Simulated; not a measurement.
# Fe3O7, LDA: a self-consistent calculation at fixed positions

Program: an electronic-structure code (development build), plane waves with its own PAW datasets. The cell is a crystal's, with a point defect. It was generated, and needn't be a real material.

## Input

Lengths are in Å, energies in eV and positions fractional. Keys for the starting density, mixing and convergence are left out.

```yaml
crystal:
  lattice:
    - [4.081828, 2.397807, 2.291212]
    - [-4.095375, 2.387603, 2.325227]
    - [-0.015611, -4.820662, 2.343822]
  atoms:
    - { symbol: Fe, position: [0.54809, 0.147847, 0.544483] }
    - { symbol: Fe, position: [0.540425, 0.542647, 0.142465] }
    - { symbol: Fe, position: [0.153478, 0.535454, 0.546105] }
    - { symbol: O, position: [0.225052, 0.227338, 0.228676] }
    - { symbol: O, position: [0.386486, 0.771051, 0.38307] }
    - { symbol: O, position: [0.392444, 0.386688, 0.762727] }
    - { symbol: O, position: [0.76788, 0.390366, 0.392124] }
    - { symbol: O, position: [0.832924, 0.140971, 0.836177] }
    - { symbol: O, position: [0.839917, 0.832504, 0.152466] }
    - { symbol: O, position: [0.138012, 0.831972, 0.826725] }
kpoints:
  mp_grid: { grid: [4, 4, 4], shift: [0.5, 0.0, 0.0] }
magnetization:
  spin_polarized: false
scf:
  occupations: { method: fermi_dirac }
  lower_state_search: "off"
hamiltonian:
  pseudopotentials: { kind: paw }
  xc: lda
basis:
  ecutwfc: 420
```

## Result

- Free energy: -17127.8595 eV per cell, -1712.7860 eV per atom (its zero depends on the PAW datasets)
- Energy extrapolated to zero smearing: -17127.5829 eV per cell
- Valence electrons: 90
- k-points at the start of the run: 32
- Spin: not polarised

Electrons near each atom are the smooth valence density's integral over a sphere (radii in Å: Fe 1.40, O 0.95). The spheres may overlap, only waves up to 11 Å⁻¹ are summed, and the values aren't ionic charges.

| Atom | Electrons |
|---|---|
| Fe 1 | 15.90 |
| Fe 2 | 15.76 |
| Fe 3 | 15.85 |
| O 4 | 5.29 |
| O 5 | 5.48 |
| O 6 | 5.52 |
| O 7 | 5.49 |
| O 8 | 5.24 |
| O 9 | 5.23 |
| O 10 | 5.22 |

Long-wave Fourier components of the smooth valence density, as its integral over the cell times exp(-iG·r), in electrons:

| h k l | d, Å | Re | Im |
|---|---|---|---|
| 0 0 1 | 5.034 | -16.4 | -4.99 |
| 0 1 0 | 4.978 | -16.3 | -6.05 |
| 1 0 0 | 4.947 | -16.2 | -5.47 |
| 1 0 -1 | 4.149 | -3.19 | 0.26 |
| 0 1 -1 | 4.141 | -3.93 | 1.13 |
| 1 -1 0 | 4.088 | -2.80 | 0.78 |
| 1 1 -1 | 3.189 | 32.3 | -16.6 |
| 1 -1 -1 | 3.186 | 31.4 | 15.6 |
| 1 -1 1 | 3.162 | 31.3 | -16.6 |
| 0 1 1 | 3.142 | 9.54 | 16.3 |
| 1 0 1 | 3.122 | 9.03 | 15.8 |
| 1 1 0 | 3.122 | 9.84 | 16.8 |
| 1 0 -2 | 2.546 | -2.24 | -9.62 |
| 0 1 -2 | 2.538 | -2.61 | -11.9 |

This state isn't known to be the ground state.
